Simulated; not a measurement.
# Ba2Ti2O6, r2SCAN: a self-consistent calculation at fixed positions

Program: an electronic-structure code (development build), plane waves with its own PAW datasets. The cell matches entry 5910149 of the Crystallography Open Database, at 1.000 times its volume per atom.

## Input

Lengths are in Å, energies in eV and positions fractional. Keys for the starting density, mixing and convergence are left out.

```yaml
crystal:
  lattice:
    - [7.939683, 0.0, 0.0]
    - [0.0, 3.9698415, 0.0]
    - [0.0, 0.0, 3.9698415]
  atoms:
    - { symbol: Ba, position: [0.0, 0.0, 0.0] }
    - { symbol: Ba, position: [0.5, 0.0, 0.0] }
    - { symbol: Ti, position: [0.25, 0.5, 0.5] }
    - { symbol: Ti, position: [0.75, 0.5, 0.5] }
    - { symbol: O, position: [0.25, 0.5, 0.0] }
    - { symbol: O, position: [0.75, 0.5, 0.0] }
    - { symbol: O, position: [0.0, 0.5, 0.5] }
    - { symbol: O, position: [0.5, 0.5, 0.5] }
    - { symbol: O, position: [0.25, 0.0, 0.5] }
    - { symbol: O, position: [0.75, 0.0, 0.5] }
kpoints:
  mp_grid: { grid: [3, 5, 5], shift: [0.5, 0.5, 0.5] }
magnetization:
  spin_polarized: true
scf:
  occupations: { method: fermi_dirac, width: 0.1459 }
hamiltonian:
  pseudopotentials: { kind: paw }
  xc: r2scan
basis:
  ecutwfc: 500
```

## Result

- Free energy: -20367.5674 eV per cell, -2036.7567 eV per atom (its zero depends on the PAW datasets)
- Energy extrapolated to zero smearing: -20367.5672 eV per cell
- Valence electrons: 80
- k-points at the start of the run: 12
- Spin: collinear, with every site's spin moment under 0.01 μB

Electrons near each atom are the smooth valence density's integral over a sphere (radii in Å: Ba 1.40, Ti 1.40, O 0.95). The spheres may overlap, only waves up to 11 Å⁻¹ are summed, and the values aren't ionic charges.

| Atom | Electrons |
|---|---|
| Ba 1 | 7.46 |
| Ba 2 | 7.46 |
| Ti 3 | 11.76 |
| Ti 4 | 11.76 |
| O 5 | 5.76 |
| O 6 | 5.76 |
| O 7 | 5.76 |
| O 8 | 5.76 |
| O 9 | 5.76 |
| O 10 | 5.76 |

Long-wave Fourier components of the smooth valence density, as its integral over the cell times exp(-iG·r), in electrons:

| h k l | d, Å | Re | Im |
|---|---|---|---|
| 0 0 1 | 3.970 | -17.0 | 0.00 |
| 0 1 0 | 3.970 | -17.0 | 0.00 |
| 2 0 0 | 3.970 | -17.0 | 0.00 |
| 0 1 1 | 2.807 | 10.8 | 0.00 |
| 0 1 -1 | 2.807 | 10.8 | 0.00 |
| 2 0 1 | 2.807 | 10.8 | 0.00 |
| 2 0 -1 | 2.807 | 10.8 | 0.00 |
| 2 1 0 | 2.807 | 10.8 | 0.00 |
| 2 -1 0 | 2.807 | 10.8 | 0.00 |
| 2 1 1 | 2.292 | 14.1 | 0.00 |
| 2 1 -1 | 2.292 | 14.1 | 0.00 |
| 2 -1 1 | 2.292 | 14.1 | 0.00 |
| 2 -1 -1 | 2.292 | 14.1 | 0.00 |
| 0 0 2 | 1.985 | 29.3 | 0.00 |

This state isn't known to be the ground state.
